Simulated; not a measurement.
# Bi2Zn3Br2S4, PBE: a self-consistent calculation at fixed positions

Program: an electronic-structure code (development build), plane waves with its own PAW datasets. The cell is a crystal's, with a point defect. It was generated, and needn't be a real material.

## Input

Lengths are in Å, energies in eV and positions fractional. Keys for the starting density, mixing and convergence are left out.

```yaml
crystal:
  lattice:
    - [-0.005721, 4.066964, -0.01671]
    - [6.513602, -2.042735, 0.015115]
    - [0.169601, 0.039656, -9.770898]
  atoms:
    - { symbol: Bi, position: [0.307445, 0.553848, 0.309577] }
    - { symbol: Bi, position: [0.699566, 0.414408, 0.696447] }
    - { symbol: Zn, position: [0.983662, 0.999889, 0.506409] }
    - { symbol: Zn, position: [0.021206, 0.001421, 0.001671] }
    - { symbol: Br, position: [0.658905, 0.284093, 0.074985] }
    - { symbol: Br, position: [0.355322, 0.714148, 0.922947] }
    - { symbol: S, position: [0.915088, 0.85423, 0.256319] }
    - { symbol: S, position: [0.087495, 0.158039, 0.759994] }
    - { symbol: S, position: [0.366307, 0.707962, 0.551986] }
    - { symbol: S, position: [0.670815, 0.286722, 0.45311] }
    - { symbol: Zn, position: [0.455968, 0.896527, 0.126701] }
kpoints:
  mp_grid: { grid: [5, 3, 2], shift: [0.0, 0.5, 0.5] }
magnetization:
  spin_polarized: false
scf:
  occupations: { method: fermi_dirac }
  lower_state_search: "off"
hamiltonian:
  pseudopotentials: { kind: paw }
  xc: pbe
total_charge: 2
basis:
  ecutwfc: 420
```

## Result

- Free energy: -43943.0708 eV per cell, -3994.8246 eV per atom (its zero depends on the PAW datasets)
- Energy extrapolated to zero smearing: -43943.0665 eV per cell
- Valence electrons: 102
- k-points at the start of the run: 15
- Spin: not polarised

Electrons near each atom are the smooth valence density's integral over a sphere (radii in Å: Bi 1.40, Zn 1.40, Br 1.40, S 1.32). The spheres may overlap, only waves up to 11 Å⁻¹ are summed, and the values aren't ionic charges.

| Atom | Electrons |
|---|---|
| Bi 1 | 12.54 |
| Bi 2 | 12.59 |
| Zn 3 | 10.72 |
| Zn 4 | 10.96 |
| Br 5 | 5.94 |
| Br 6 | 5.98 |
| S 7 | 5.27 |
| S 8 | 5.17 |
| S 9 | 5.12 |
| S 10 | 5.17 |
| Zn 11 | 11.50 |

Long-wave Fourier components of the smooth valence density, as its integral over the cell times exp(-iG·r), in electrons:

| h k l | d, Å | Re | Im |
|---|---|---|---|
| 0 0 1 | 9.771 | -0.69 | -7.33 |
| 0 1 0 | 6.510 | 8.40 | 3.87 |
| 0 1 1 | 5.459 | 27.3 | -0.72 |
| 0 1 -1 | 5.377 | -0.48 | 9.67 |
| 0 0 2 | 4.885 | 7.30 | -9.84 |
| 0 1 2 | 3.938 | 23.4 | -7.67 |
| 1 -1 0 | 3.885 | 4.44 | 4.58 |
| 1 0 0 | 3.879 | 0.43 | -2.03 |
| 0 1 -2 | 3.877 | 26.9 | 10.3 |
| 1 0 1 | 3.621 | -14.4 | 2.35 |
| 1 -1 1 | 3.614 | 7.06 | 4.11 |
| 1 -1 -1 | 3.607 | -18.3 | -4.72 |
| 1 0 -1 | 3.589 | 6.07 | -10.6 |
| 0 0 3 | 3.257 | 5.56 | -5.90 |

This state isn't known to be the ground state.
